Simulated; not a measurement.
# Cu2Sc2O4, r2SCAN +U: a self-consistent calculation at fixed positions

Program: an electronic-structure code (development build), plane waves with its own PAW datasets. The cell matches entry 4000165 of the Crystallography Open Database, at 0.968 times its volume per atom.

## Input

Lengths are in Å, energies in eV and positions fractional. Keys for the starting density, mixing and convergence are left out.

```yaml
crystal:
  lattice:
    - [3.19713804, 0.0, 0.0]
    - [-1.59856902, 2.76880168, 0.0]
    - [0.0, 0.0, 11.29658739]
  atoms:
    - { symbol: Cu, position: [0.3333, 0.6667, 0.25] }
    - { symbol: Cu, position: [0.6666, 0.3333, 0.75] }
    - { symbol: Sc, position: [0.0, 0.0, 0.0] }
    - { symbol: Sc, position: [0.0, 0.0, 0.5] }
    - { symbol: O, position: [0.3333, 0.6667, 0.08976] }
    - { symbol: O, position: [0.6666, 0.3333, 0.58976] }
    - { symbol: O, position: [0.3333, 0.6667, 0.41024] }
    - { symbol: O, position: [0.6667, 0.3334, 0.91024] }
kpoints:
  mp_grid: { grid: [6, 6, 2], shift: [0.0, 0.0, 0.0] }
magnetization:
  spin_polarized: false
scf:
  occupations: { method: cold, width: 0.0983 }
hamiltonian:
  pseudopotentials: { kind: paw }
  xc: r2scan
  hubbard:
    projectors: all-electron-ortho-atomic
    sites: [{ species: Cu, l: d, u_eff: 2.33 }]
basis:
  ecutwfc: 500
```

## Result

- Free energy: -19827.6769 eV per cell, -2478.4596 eV per atom (its zero depends on the PAW datasets)
- Energy extrapolated to zero smearing: -19827.6769 eV per cell
- Valence electrons: 84
- k-points at the start of the run: 40
- Spin: not polarised

Electrons near each atom are the smooth valence density's integral over a sphere (radii in Å: Cu 1.40, Sc 1.40, O 0.95). The spheres may overlap, only waves up to 11 Å⁻¹ are summed, and the values aren't ionic charges.

| Atom | Electrons |
|---|---|
| Cu 1 | 19.15 |
| Cu 2 | 19.15 |
| Sc 3 | 10.00 |
| Sc 4 | 10.00 |
| O 5 | 5.83 |
| O 6 | 5.83 |
| O 7 | 5.83 |
| O 8 | 5.83 |

Eigenvalues of the Hubbard occupation matrices (for one spin):

- Cu 1 3d: 0.86 0.99 0.99 1.00 1.00
- Cu 2 3d: 0.86 0.99 0.99 1.00 1.00

Long-wave Fourier components of the smooth valence density, as its integral over the cell times exp(-iG·r), in electrons:

| h k l | d, Å | Re | Im |
|---|---|---|---|
| 0 0 2 | 5.648 | -7.23 | 0.00 |
| 0 0 4 | 2.824 | 29.5 | 0.00 |
| 1 0 0 | 2.769 | -10.9 | -0.01 |
| 1 -1 0 | 2.769 | -10.9 | -0.01 |
| 0 1 0 | 2.769 | -10.9 | 0.00 |
| 1 0 1 | 2.689 | -31.7 | -0.01 |
| 1 0 -1 | 2.689 | 31.7 | 0.01 |
| 1 -1 1 | 2.689 | 31.7 | 0.01 |
| 1 -1 -1 | 2.689 | -31.7 | -0.01 |
| 0 1 1 | 2.689 | 31.7 | 0.00 |
| 0 1 -1 | 2.689 | -31.7 | 0.00 |
| 1 0 2 | 2.486 | 20.4 | 0.01 |
| 1 0 -2 | 2.486 | 20.4 | 0.00 |
| 1 -1 2 | 2.486 | 20.4 | 0.00 |

This state isn't known to be the ground state.
